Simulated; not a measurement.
# Ru3Zr3Si3, PBE: a self-consistent calculation at fixed positions

Program: an electronic-structure code (development build), plane waves with its own PAW datasets. The cell is a crystal's, with a point defect. It was generated, and needn't be a real material.

## Input

Lengths are in Å, energies in eV and positions fractional. Keys for the starting density, mixing and convergence are left out.

```yaml
crystal:
  lattice:
    - [3.462739, 5.958549, 0.010766]
    - [-3.420518, 5.934173, 0.021212]
    - [-0.005738, 0.010142, 3.766982]
  atoms:
    - { symbol: Ru, position: [0.271086, 0.730725, 0.011488] }
    - { symbol: Ru, position: [0.739822, 0.017904, 0.014237] }
    - { symbol: Zr, position: [0.008016, 0.233275, 0.989793] }
    - { symbol: Ru, position: [0.567688, 0.415183, 0.478817] }
    - { symbol: Zr, position: [0.434832, 0.994211, 0.530084] }
    - { symbol: Zr, position: [0.996369, 0.587455, 0.498817] }
    - { symbol: Si, position: [0.988164, 0.018043, 0.488783] }
    - { symbol: Si, position: [0.345185, 0.308499, 0.010968] }
    - { symbol: Si, position: [0.665107, 0.648479, 0.030728] }
kpoints:
  mp_grid: { grid: [3, 3, 5], shift: [0.0, 0.5, 0.5] }
magnetization:
  spin_polarized: false
scf:
  occupations: { method: fermi_dirac }
  lower_state_search: "off"
hamiltonian:
  pseudopotentials: { kind: paw }
  xc: pbe
basis:
  ecutwfc: 420
```

## Result

- Free energy: -32098.8686 eV per cell, -3566.5410 eV per atom (its zero depends on the PAW datasets)
- Energy extrapolated to zero smearing: -32098.7272 eV per cell
- Valence electrons: 96
- k-points at the start of the run: 23
- Spin: not polarised

Electrons near each atom are the smooth valence density's integral over a sphere (radii in Å: Ru 1.40, Zr 1.40, Si 1.40). The spheres may overlap, only waves up to 11 Å⁻¹ are summed, and the values aren't ionic charges.

| Atom | Electrons |
|---|---|
| Ru 1 | 15.06 |
| Ru 2 | 15.21 |
| Zr 3 | 10.47 |
| Ru 4 | 14.89 |
| Zr 5 | 10.08 |
| Zr 6 | 9.99 |
| Si 7 | 3.80 |
| Si 8 | 3.70 |
| Si 9 | 3.59 |

Long-wave Fourier components of the smooth valence density, as its integral over the cell times exp(-iG·r), in electrons:

| h k l | d, Å | Re | Im |
|---|---|---|---|
| 1 0 0 | 5.976 | -5.02 | 1.99 |
| 1 1 0 | 5.946 | 11.9 | 5.75 |
| 0 1 0 | 5.939 | 2.79 | 0.14 |
| 0 0 1 | 3.767 | 6.16 | -2.19 |
| 2 1 0 | 3.446 | -19.6 | -5.70 |
| 1 -1 0 | 3.442 | -12.7 | 5.00 |
| 1 2 0 | 3.425 | -13.3 | 5.19 |
| 1 1 1 | 3.190 | 11.3 | -1.08 |
| 0 1 1 | 3.189 | 15.4 | 5.89 |
| 1 0 1 | 3.187 | 11.7 | -1.41 |
| 1 0 -1 | 3.187 | 8.88 | -2.89 |
| 1 1 -1 | 3.174 | 7.63 | 5.09 |
| 0 1 -1 | 3.173 | 14.5 | 2.45 |
| 2 0 0 | 2.988 | 3.38 | -1.76 |

This state isn't known to be the ground state.
